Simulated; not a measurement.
# F10K4Sb2, PBE: a self-consistent calculation at fixed positions

Program: an electronic-structure code (development build), plane waves with its own PAW datasets. The cell is strained, with displaced atoms. It was generated, and needn't be a real material.

## Input

Lengths are in Å, energies in eV and positions fractional. Keys for the starting density, mixing and convergence are left out.

```yaml
crystal:
  lattice:
    - [6.121049, 0.010614, -0.030692]
    - [3.048906, -6.875231, -0.040391]
    - [0.031906, -0.023785, -6.503169]
  atoms:
    - { symbol: F, position: [0.327939, 0.78863, 0.022655] }
    - { symbol: F, position: [0.671524, 0.225265, 0.515693] }
    - { symbol: F, position: [0.111521, 0.224772, 0.972909] }
    - { symbol: F, position: [0.886387, 0.780801, 0.465644] }
    - { symbol: F, position: [0.664828, 0.213351, 0.968313] }
    - { symbol: F, position: [0.341272, 0.773352, 0.473373] }
    - { symbol: F, position: [0.902431, 0.778035, 0.041077] }
    - { symbol: F, position: [0.117911, 0.229336, 0.534514] }
    - { symbol: K, position: [0.566313, 0.856454, 0.747997] }
    - { symbol: K, position: [0.424485, 0.156948, 0.256075] }
    - { symbol: K, position: [0.239041, 0.491904, 0.744709] }
    - { symbol: K, position: [0.74634, 0.505203, 0.250217] }
    - { symbol: Sb, position: [0.903852, 0.167062, 0.736057] }
    - { symbol: Sb, position: [0.086864, 0.825336, 0.243145] }
    - { symbol: F, position: [0.752794, 0.48297, 0.748172] }
    - { symbol: F, position: [0.233028, 0.517801, 0.258952] }
kpoints:
  mp_grid: { grid: [3, 3, 3], shift: [0.0, 0.0, 0.5] }
magnetization:
  spin_polarized: false
scf:
  occupations: { method: fermi_dirac }
  lower_state_search: "off"
hamiltonian:
  pseudopotentials: { kind: paw }
  xc: pbe
basis:
  ecutwfc: 420
```

## Result

- Free energy: -27216.4570 eV per cell, -1701.0286 eV per atom (its zero depends on the PAW datasets)
- Energy extrapolated to zero smearing: -27216.4570 eV per cell
- Valence electrons: 136
- k-points at the start of the run: 14
- Spin: not polarised

Electrons near each atom are the smooth valence density's integral over a sphere (radii in Å: F 0.96, K 1.40, Sb 1.40). The spheres may overlap, only waves up to 11 Å⁻¹ are summed, and the values aren't ionic charges.

| Atom | Electrons |
|---|---|
| F 1 | 6.75 |
| F 2 | 6.76 |
| F 3 | 6.70 |
| F 4 | 6.74 |
| F 5 | 6.73 |
| F 6 | 6.72 |
| F 7 | 6.79 |
| F 8 | 6.73 |
| K 9 | 7.88 |
| K 10 | 7.90 |
| K 11 | 7.80 |
| K 12 | 7.80 |
| Sb 13 | 13.31 |
| Sb 14 | 13.61 |
| F 15 | 6.68 |
| F 16 | 6.70 |

Long-wave Fourier components of the smooth valence density, as the integral over the cell of the density times exp(-iG·r), in electrons:

| h k l | d, Å | Re | Im |
|---|---|---|---|
| 0 1 0 | 6.880 | 2.29 | -0.30 |
| 0 0 1 | 6.503 | -1.77 | -0.70 |
| 1 0 0 | 5.600 | 15.9 | -0.30 |
| 1 1 0 | 5.585 | 15.1 | 1.61 |
| 0 1 1 | 4.743 | 21.5 | 1.98 |
| 0 1 -1 | 4.709 | -18.8 | 0.62 |
| 1 1 1 | 4.262 | 18.4 | 0.56 |
| 1 0 1 | 4.256 | -16.3 | -2.06 |
| 1 0 -1 | 4.231 | 17.5 | -0.11 |
| 1 1 -1 | 4.212 | -18.2 | 0.19 |
| 1 -1 0 | 3.677 | -9.66 | -0.20 |
| 1 2 0 | 3.664 | -5.23 | 1.56 |
| 0 2 0 | 3.440 | -34.7 | 0.90 |
| 0 0 2 | 3.251 | -8.84 | -1.47 |

This state isn't known to be the ground state.
